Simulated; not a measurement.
# CoN, HSE06: a self-consistent calculation at fixed positions

Program: an electronic-structure code (development build), plane waves with its own PAW datasets. The cell is a known structure type with other elements put in, then strained and with its atoms displaced. It was generated, and needn't be a real material.

## Input

Lengths are in Å, energies in eV and positions fractional. Keys for the starting density, mixing and convergence are left out.

```yaml
crystal:
  lattice:
    - [-0.008012, 2.121068, 2.138084]
    - [2.11445, 0.007817, 2.122255]
    - [2.128459, 2.119249, -0.006192]
  atoms:
    - { symbol: Co, position: [0.003012, 0.945947, 0.012354], spin: 3.0 }
    - { symbol: "N", position: [0.236371, 0.209958, 0.287226], spin: 0.0 }
kpoints:
  mp_grid: { grid: [7, 7, 7], shift: [0, 0, 0] }
magnetization:
  spin_polarized: true
scf:
  occupations: { method: cold, width: 0.2749 }
hamiltonian:
  pseudopotentials: { kind: paw }
  xc: hse06
basis:
  ecutwfc: 420
```

## Result

- Free energy: -5507.0571 eV per cell, -2753.5286 eV per atom (its zero depends on the PAW datasets)
- Energy extrapolated to zero smearing: -5507.0564 eV per cell
- Valence electrons: 22
- k-points at the start of the run: 172
- Spin: collinear
- Total spin moment of the cell: about -1.6 μB

Electrons near each atom are the smooth valence density's integral over a sphere (radii in Å: Co 1.39, N 1.02). The spheres may overlap, only waves up to 11 Å⁻¹ are summed, and the values aren't ionic charges. The spin moments are the program's own, from other spheres that don't overlap.

| Atom | Electrons | Spin moment, μB |
|---|---|---|
| Co 1 | 17.85 | -1.54 |
| N 2 | 5.14 | 0.15 |

Long-wave Fourier components of the smooth valence density, as the integral over the cell of the density times exp(-iG·r), in electrons:

| h k l | d, Å | Re | Im |
|---|---|---|---|
| 1 0 0 | 2.463 | 11.4 | -3.03 |
| 0 0 1 | 2.461 | 10.5 | -3.61 |
| 1 1 1 | 2.451 | 10.5 | 5.47 |
| 0 1 0 | 2.439 | 11.2 | 0.99 |
| 1 1 0 | 2.133 | 7.43 | 2.43 |
| 0 1 1 | 2.125 | 7.46 | 2.58 |
| 1 0 1 | 2.116 | 7.76 | -0.63 |
| 1 0 -1 | 1.514 | 8.14 | 0.76 |
| 2 1 1 | 1.506 | 7.95 | 1.77 |
| 1 1 2 | 1.502 | 8.01 | 1.03 |
| 0 1 -1 | 1.499 | 7.37 | 3.34 |
| 1 2 1 | 1.498 | 6.86 | 4.24 |
| 1 -1 0 | 1.498 | 7.62 | -2.64 |
| 2 1 0 | 1.290 | 5.21 | 2.22 |

This state isn't known to be the ground state. A hybrid can settle in a wrong state on a partly filled d or f shell, so these values are doubtful.
